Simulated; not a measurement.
# Br4Be2, r2SCAN: a self-consistent calculation at fixed positions

Program: an electronic-structure code (development build), plane waves with its own PAW datasets. The cell is a known structure type with other elements put in, at an estimated volume. It was generated, and needn't be a real material.

## Input

Lengths are in Å, energies in eV and positions fractional. Keys for the starting density, mixing and convergence are left out.

```yaml
crystal:
  lattice:
    - [0.0, 0.0, 5.44671]
    - [5.507147, 0.0, 0.0]
    - [2.753574, 5.109612, -2.723355]
  atoms:
    - { symbol: Br, position: [0.11171, 0.09529, 0.22342] }
    - { symbol: Br, position: [0.88829, 0.90471, 0.77658] }
    - { symbol: Br, position: [0.38829, 0.31871, 0.77658] }
    - { symbol: Br, position: [0.61171, 0.68129, 0.22342] }
    - { symbol: Be, position: [0.25, 0.0, 0.0] }
    - { symbol: Be, position: [0.75, 0.0, 0.0] }
kpoints:
  mp_grid: { grid: [4, 4, 4], shift: [0.0, 0.0, 0.5] }
magnetization:
  spin_polarized: false
scf:
  occupations: { method: fermi_dirac, width: 0.0197 }
  lower_state_search: "off"
hamiltonian:
  pseudopotentials: { kind: paw }
  xc: r2scan
basis:
  ecutwfc: 500
```

## Result

- Free energy: -11364.7829 eV per cell, -1894.1305 eV per atom (its zero depends on the PAW datasets)
- Energy extrapolated to zero smearing: -11364.7829 eV per cell
- Valence electrons: 32
- k-points at the start of the run: 17
- Spin: not polarised

Electrons near each atom are the smooth valence density's integral over a sphere (radii in Å: Br 1.40, Be 1.31). The spheres may overlap, only waves up to 11 Å⁻¹ are summed, and the values aren't ionic charges.

| Atom | Electrons |
|---|---|
| Br 1 | 6.26 |
| Br 2 | 6.26 |
| Br 3 | 6.26 |
| Br 4 | 6.26 |
| Be 5 | 2.56 |
| Be 6 | 2.56 |

Long-wave Fourier components of the smooth valence density, as its integral over the cell times exp(-iG·r), in electrons:

| h k l | d, Å | Re | Im |
|---|---|---|---|
| 0 0 1 | 5.110 | 5.89 | 0.00 |
| 0 1 0 | 4.848 | 6.33 | 0.00 |
| 0 1 1 | 4.848 | 6.33 | 0.00 |
| 1 1 1 | 3.086 | -11.5 | 0.00 |
| 1 1 -1 | 3.086 | 11.5 | 0.00 |
| 1 -1 0 | 3.086 | 11.5 | 0.00 |
| 1 -1 -2 | 3.086 | -11.5 | 0.00 |
| 0 1 2 | 2.897 | -0.66 | 0.00 |
| 0 1 -1 | 2.897 | -0.66 | 0.00 |
| 0 2 1 | 2.754 | -7.23 | 0.00 |
| 2 0 -1 | 2.723 | 8.84 | 0.00 |
| 0 0 2 | 2.555 | -6.78 | 0.00 |
| 0 2 0 | 2.424 | -0.60 | 0.00 |
| 0 2 2 | 2.424 | -0.60 | 0.00 |

This state isn't known to be the ground state.
